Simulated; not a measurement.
# Ca2Pb6, PBE: a self-consistent calculation at fixed positions

Program: an electronic-structure code (development build), plane waves with its own PAW datasets. The cell is strained, with displaced atoms. It was generated, and needn't be a real material.

## Input

Lengths are in Å, energies in eV and positions fractional. Keys for the starting density, mixing and convergence are left out.

```yaml
crystal:
  lattice:
    - [4.917311, -0.00031, -4.91476]
    - [-0.002321, 4.913297, -0.002011]
    - [4.928427, -0.004331, 4.925876]
  atoms:
    - { symbol: Ca, position: [0.999966, 0.974946, 0.999649] }
    - { symbol: Ca, position: [0.503518, 0.001711, 0.50064] }
    - { symbol: Pb, position: [0.253189, 0.524239, 0.740935] }
    - { symbol: Pb, position: [0.7443, 0.504022, 0.245331] }
    - { symbol: Pb, position: [0.005109, 0.001255, 0.504139] }
    - { symbol: Pb, position: [0.495543, 0.999952, 0.003103] }
    - { symbol: Pb, position: [0.247275, 0.507593, 0.248965] }
    - { symbol: Pb, position: [0.740171, 0.497856, 0.744298] }
kpoints:
  mp_grid: { grid: [3, 4, 3], shift: [0.5, 0.0, 0.5] }
magnetization:
  spin_polarized: false
scf:
  occupations: { method: cold, width: 0.236 }
  lower_state_search: "off"
hamiltonian:
  pseudopotentials: { kind: paw }
  xc: pbe
basis:
  ecutwfc: 420
```

## Result

- Free energy: -75074.4838 eV per cell, -9384.3105 eV per atom (its zero depends on the PAW datasets)
- Energy extrapolated to zero smearing: -75074.4774 eV per cell
- Valence electrons: 104
- k-points at the start of the run: 19
- Spin: not polarised

Electrons near each atom are the smooth valence density's integral over a sphere (radii in Å: Ca 1.40, Pb 1.40). The spheres may overlap, only waves up to 11 Å⁻¹ are summed, and the values aren't ionic charges.

| Atom | Electrons |
|---|---|
| Ca 1 | 8.41 |
| Ca 2 | 8.42 |
| Pb 3 | 12.02 |
| Pb 4 | 12.01 |
| Pb 5 | 12.02 |
| Pb 6 | 12.02 |
| Pb 7 | 12.02 |
| Pb 8 | 12.01 |

Long-wave Fourier components of the smooth valence density, as its integral over the cell times exp(-iG·r), in electrons:

| h k l | d, Å | Re | Im |
|---|---|---|---|
| 0 0 1 | 6.968 | -0.70 | 0.11 |
| 1 0 0 | 6.952 | -1.23 | -0.57 |
| 1 0 1 | 4.923 | -6.27 | 0.15 |
| 1 0 -1 | 4.920 | -6.27 | 0.56 |
| 0 1 0 | 4.913 | -6.24 | 3.33 |
| 0 1 -1 | 4.018 | 1.08 | 0.96 |
| 0 1 1 | 4.013 | -0.17 | 1.40 |
| 1 -1 0 | 4.013 | -0.93 | -1.58 |
| 1 1 0 | 4.012 | 2.67 | 0.55 |
| 0 0 2 | 3.484 | -4.71 | -3.02 |
| 1 -1 1 | 3.479 | -4.77 | -1.78 |
| 1 1 -1 | 3.478 | -5.11 | -1.63 |
| 2 0 0 | 3.476 | -4.72 | -1.97 |
| 1 1 1 | 3.476 | -4.89 | 2.65 |

This state isn't known to be the ground state.
